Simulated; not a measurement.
# Sn2In6, r2SCAN: a self-consistent calculation at fixed positions

Program: an electronic-structure code (development build), plane waves with its own PAW datasets. The cell is a known structure type with other elements put in, at an estimated volume. It was generated, and needn't be a real material.

## Input

Lengths are in Å, energies in eV and positions fractional. Keys for the starting density, mixing and convergence are left out.

```yaml
crystal:
  lattice:
    - [6.64245, 0.0, 0.0]
    - [-3.321225, 5.752532, 0.0]
    - [0.0, 0.0, 5.313726]
  atoms:
    - { symbol: Sn, position: [0.3333, 0.6667, 0.25] }
    - { symbol: Sn, position: [0.6666, 0.3333, 0.75] }
    - { symbol: In, position: [0.833, 0.666, 0.25] }
    - { symbol: In, position: [0.167, 0.833, 0.75] }
    - { symbol: In, position: [0.334, 0.167, 0.25] }
    - { symbol: In, position: [0.167, 0.334, 0.75] }
    - { symbol: In, position: [0.833, 0.167, 0.25] }
    - { symbol: In, position: [0.666, 0.833, 0.75] }
kpoints:
  mp_grid: { grid: [3, 3, 4], shift: [0.0, 0.0, 0.5] }
magnetization:
  spin_polarized: false
scf:
  occupations: { method: fermi_dirac }
  lower_state_search: "off"
hamiltonian:
  pseudopotentials: { kind: paw }
  xc: r2scan
basis:
  ecutwfc: 500
```

## Result

- Free energy: -45748.0045 eV per cell, -5718.5006 eV per atom (its zero depends on the PAW datasets)
- Energy extrapolated to zero smearing: -45747.9797 eV per cell
- Valence electrons: 106
- k-points at the start of the run: 8
- Spin: not polarised

Electrons near each atom are the smooth valence density's integral over a sphere (radii in Å: Sn 1.40, In 1.40). The spheres may overlap, only waves up to 11 Å⁻¹ are summed, and the values aren't ionic charges.

| Atom | Electrons |
|---|---|
| Sn 1 | 12.15 |
| Sn 2 | 12.15 |
| In 3 | 11.40 |
| In 4 | 11.40 |
| In 5 | 11.40 |
| In 6 | 11.40 |
| In 7 | 11.40 |
| In 8 | 11.40 |

Long-wave Fourier components of the smooth valence density, as the integral over the cell of the density times exp(-iG·r), in electrons:

| h k l | d, Å | Re | Im |
|---|---|---|---|
| 0 1 0 | 5.753 | -0.98 | 0.00 |
| 1 0 0 | 5.753 | -0.99 | 0.00 |
| 1 -1 0 | 5.753 | -0.99 | 0.00 |
| 0 1 1 | 3.903 | 1.14 | 0.00 |
| 0 1 -1 | 3.903 | -1.14 | 0.00 |
| 1 0 1 | 3.903 | -1.14 | -0.01 |
| 1 0 -1 | 3.903 | 1.14 | 0.01 |
| 1 -1 1 | 3.903 | 1.14 | 0.01 |
| 1 -1 -1 | 3.903 | -1.14 | -0.01 |
| 1 1 0 | 3.321 | 1.26 | 0.01 |
| 1 -2 0 | 3.321 | 1.26 | 0.01 |
| 2 -1 0 | 3.321 | 1.26 | 0.01 |
| 0 2 0 | 2.876 | -29.6 | 0.00 |
| 2 0 0 | 2.876 | -29.6 | 0.00 |

This state isn't known to be the ground state.
